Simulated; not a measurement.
# CaCrGa2, BLYP: a self-consistent calculation at fixed positions

Program: an electronic-structure code (development build), plane waves with its own PAW datasets. The cell is a known structure type with other elements put in, at an estimated volume. It was generated, and needn't be a real material.

## Input

Lengths are in Å, energies in eV and positions fractional. Keys for the starting density, mixing and convergence are left out.

```yaml
crystal:
  lattice:
    - [1.794162, 3.107573, 0.0]
    - [-1.794162, 3.107573, 0.0]
    - [0.0, -2.071715, 6.536405]
  atoms:
    - { symbol: Ca, position: [0.5, 0.5, 0.5] }
    - { symbol: Cr, position: [0.0, 0.0, 0.0] }
    - { symbol: Ga, position: [0.2656, 0.2656, 0.7968] }
    - { symbol: Ga, position: [0.7344, 0.7344, 0.2032] }
kpoints:
  mp_grid: { grid: [6, 6, 3], shift: [0.0, 0.0, 0.0] }
magnetization:
  spin_polarized: false
scf:
  occupations: { method: fermi_dirac }
  lower_state_search: "off"
hamiltonian:
  pseudopotentials: { kind: paw }
  xc: blyp
basis:
  ecutwfc: 420
```

## Result

- Free energy: -12791.9396 eV per cell, -3197.9849 eV per atom (its zero depends on the PAW datasets)
- Energy extrapolated to zero smearing: -12791.8795 eV per cell
- Valence electrons: 50
- k-points at the start of the run: 34
- Spin: not polarised

Electrons near each atom are the smooth valence density's integral over a sphere (radii in Å: Ca 1.40, Cr 1.40, Ga 1.40). The spheres may overlap, only waves up to 11 Å⁻¹ are summed, and the values aren't ionic charges.

| Atom | Electrons |
|---|---|
| Ca 1 | 8.63 |
| Cr 2 | 13.47 |
| Ga 3 | 12.31 |
| Ga 4 | 12.31 |

Long-wave Fourier components of the smooth valence density, as its integral over the cell times exp(-iG·r), in electrons:

| h k l | d, Å | Re | Im |
|---|---|---|---|
| 0 0 1 | 6.536 | 11.1 | 0.00 |
| 0 1 0 | 3.069 | 2.04 | 0.00 |
| 1 0 0 | 3.069 | 2.04 | 0.00 |
| 1 1 -1 | 3.069 | 2.04 | 0.00 |
| 0 1 -1 | 2.962 | -2.85 | 0.00 |
| 1 0 -1 | 2.962 | -2.85 | 0.00 |
| 1 1 0 | 2.962 | -2.86 | 0.00 |
| 0 1 1 | 2.625 | 29.0 | 0.00 |
| 1 0 1 | 2.625 | 29.0 | 0.00 |
| 1 1 -2 | 2.625 | 29.0 | 0.00 |
| 0 1 -2 | 2.436 | -4.15 | 0.00 |
| 1 0 -2 | 2.436 | -4.15 | 0.00 |
| 1 1 1 | 2.436 | -4.15 | 0.00 |
| 0 0 3 | 2.179 | -8.17 | 0.00 |

This state isn't known to be the ground state.
